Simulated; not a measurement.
# Pb2Ti2O6, r2SCAN +U: a self-consistent calculation at fixed positions

Program: an electronic-structure code (development build), plane waves with its own PAW datasets. The cell matches entry 2107526 of the Crystallography Open Database, at 1.028 times its volume per atom.

## Input

Lengths are in Å, energies in eV and positions fractional. Keys for the starting density, mixing and convergence are left out.

```yaml
crystal:
  lattice:
    - [3.97955646, 3.97955646, 0.0]
    - [3.97955646, -3.97955646, 0.0]
    - [0.0, 0.0, 4.0770397]
  atoms:
    - { symbol: Pb, position: [0.0, 0.0, 0.0] }
    - { symbol: Pb, position: [0.5, 0.5, 0.0] }
    - { symbol: Ti, position: [0.0, 0.5, 0.525] }
    - { symbol: Ti, position: [0.5, 0.0, 0.525] }
    - { symbol: O, position: [0.0, 0.5, 0.072] }
    - { symbol: O, position: [0.5, 0.0, 0.072] }
    - { symbol: O, position: [0.25, 0.25, 0.572] }
    - { symbol: O, position: [0.75, 0.75, 0.572] }
    - { symbol: O, position: [0.25, 0.75, 0.572] }
    - { symbol: O, position: [0.75, 0.25, 0.572] }
kpoints:
  mp_grid: { grid: [3, 3, 5], shift: [0.0, 0.0, 0.0] }
magnetization:
  spin_polarized: true
scf:
  occupations: { method: tetrahedron }
hamiltonian:
  pseudopotentials: { kind: paw }
  xc: r2scan
  hubbard: { projectors: atomic, sites: [{ species: Ti, l: d, u_eff: 5.2 }] }
basis:
  ecutwfc: 500
```

## Result

- Free energy: -32260.0075 eV per cell, -3226.0008 eV per atom (its zero depends on the PAW datasets)
- Valence electrons: 88
- k-points at the start of the run: 9
- Spin: collinear, with every site's spin moment under 0.01 μB

Electrons near each atom are the smooth valence density's integral over a sphere (radii in Å: Pb 1.40, Ti 1.40, O 0.95). The spheres may overlap, only waves up to 11 Å⁻¹ are summed, and the values aren't ionic charges.

| Atom | Electrons |
|---|---|
| Pb 1 | 11.76 |
| Pb 2 | 11.76 |
| Ti 3 | 11.61 |
| Ti 4 | 11.61 |
| O 5 | 5.72 |
| O 6 | 5.72 |
| O 7 | 5.73 |
| O 8 | 5.73 |
| O 9 | 5.73 |
| O 10 | 5.73 |

Long-wave Fourier components of the smooth valence density, as its integral over the cell times exp(-iG·r), in electrons:

| h k l | d, Å | Re | Im |
|---|---|---|---|
| 0 0 1 | 4.077 | -7.36 | 7.15 |
| 1 1 0 | 3.980 | -8.57 | 0.00 |
| 1 -1 0 | 3.980 | -8.57 | 0.00 |
| 1 1 1 | 2.848 | 19.6 | 1.72 |
| 1 1 -1 | 2.848 | 19.6 | -1.72 |
| 1 -1 1 | 2.848 | 19.6 | 1.72 |
| 1 -1 -1 | 2.848 | 19.6 | -1.72 |
| 0 2 0 | 2.814 | 18.6 | 0.00 |
| 2 0 0 | 2.814 | 18.6 | 0.00 |
| 0 2 1 | 2.316 | 19.6 | -7.94 |
| 0 2 -1 | 2.316 | 19.6 | 7.94 |
| 2 0 1 | 2.316 | 19.6 | -7.94 |
| 2 0 -1 | 2.316 | 19.6 | 7.94 |
| 0 0 2 | 2.038 | 29.7 | -17.9 |

This state isn't known to be the ground state.
